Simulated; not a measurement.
# Cd2V4O8, r2SCAN: a self-consistent calculation at fixed positions

Program: an electronic-structure code (development build), plane waves with its own PAW datasets. The cell is a slab in vacuum. It was generated, and needn't be a real material.

## Input

Lengths are in Å, energies in eV and positions fractional. Keys for the starting density, mixing and convergence are left out.

```yaml
crystal:
  lattice:
    - [6.023169, 0.0, 0.0]
    - [0.114067, -8.682438, 0.0]
    - [0.0, 0.0, 18.87272025]
  atoms:
    - { symbol: Cd, position: [0.086953, 0.903387, 0.45352041] }
    - { symbol: Cd, position: [0.605176, 0.64283, 0.45506228] }
    - { symbol: V, position: [0.362822, 0.261618, 0.45409462] }
    - { symbol: V, position: [0.100946, 0.520599, 0.53316359] }
    - { symbol: V, position: [0.848348, 0.269215, 0.4549751] }
    - { symbol: V, position: [0.593501, 0.015082, 0.53340943] }
    - { symbol: O, position: [0.899709, 0.509381, 0.45038552] }
    - { symbol: O, position: [0.603796, 0.255731, 0.52489689] }
    - { symbol: O, position: [0.322444, 0.50045, 0.45166761] }
    - { symbol: O, position: [0.104847, 0.750366, 0.54961448] }
    - { symbol: O, position: [0.616303, 0.795707, 0.54750595] }
    - { symbol: O, position: [0.816984, 0.041099, 0.45041575] }
    - { symbol: O, position: [0.084949, 0.287455, 0.52368048] }
    - { symbol: O, position: [0.387941, 0.037027, 0.45138283] }
kpoints:
  mp_grid: { grid: [3, 2, 1], shift: [0.5, 0.0, 0.0] }
magnetization:
  spin_polarized: false
scf:
  occupations: { method: methfessel_paxton, width: 0.0573 }
  lower_state_search: "off"
hamiltonian:
  pseudopotentials: { kind: paw }
  xc: r2scan
efield:
  axis: 3
  dipole_correction: true
basis:
  ecutwfc: 500
```

## Result

- Free energy: -32746.5074 eV per cell, -2339.0362 eV per atom (its zero depends on the PAW datasets)
- Energy extrapolated to zero smearing: -32746.5091 eV per cell
- Valence electrons: 140
- k-points at the start of the run: 4
- Spin: not polarised

Electrons near each atom are the smooth valence density's integral over a sphere (radii in Å: Cd 1.40, V 1.40, O 0.95). The spheres may overlap, only waves up to 11 Å⁻¹ are summed, and the values aren't ionic charges.

| Atom | Electrons |
|---|---|
| Cd 1 | 18.78 |
| Cd 2 | 18.73 |
| V 3 | 12.29 |
| V 4 | 12.19 |
| V 5 | 12.39 |
| V 6 | 12.24 |
| O 7 | 5.63 |
| O 8 | 5.65 |
| O 9 | 5.62 |
| O 10 | 5.49 |
| O 11 | 5.53 |
| O 12 | 5.68 |
| O 13 | 5.65 |
| O 14 | 5.66 |

Long-wave Fourier components of the smooth valence density, as its integral over the cell times exp(-iG·r), in electrons:

| h k l | d, Å | Re | Im |
|---|---|---|---|
| 0 0 1 | 18.873 | -133 | -14.9 |
| 0 0 2 | 9.436 | 115 | 27.3 |
| 0 1 0 | 8.682 | 1.19 | -0.51 |
| 0 1 1 | 7.888 | -3.28 | 0.75 |
| 0 1 -1 | 7.888 | 1.19 | 0.94 |
| 0 1 2 | 6.389 | 4.53 | -1.62 |
| 0 1 -2 | 6.389 | -3.29 | -1.99 |
| 0 0 3 | 6.291 | -87.7 | -35.2 |
| 1 0 0 | 6.023 | 0.74 | 2.52 |
| 1 0 1 | 5.738 | -0.24 | -2.56 |
| 1 0 -1 | 5.738 | -1.09 | -2.28 |
| 0 1 3 | 5.094 | -4.68 | 2.96 |
| 0 1 -3 | 5.094 | 4.66 | 3.51 |
| 1 0 2 | 5.077 | -0.34 | 2.40 |

This state isn't known to be the ground state.
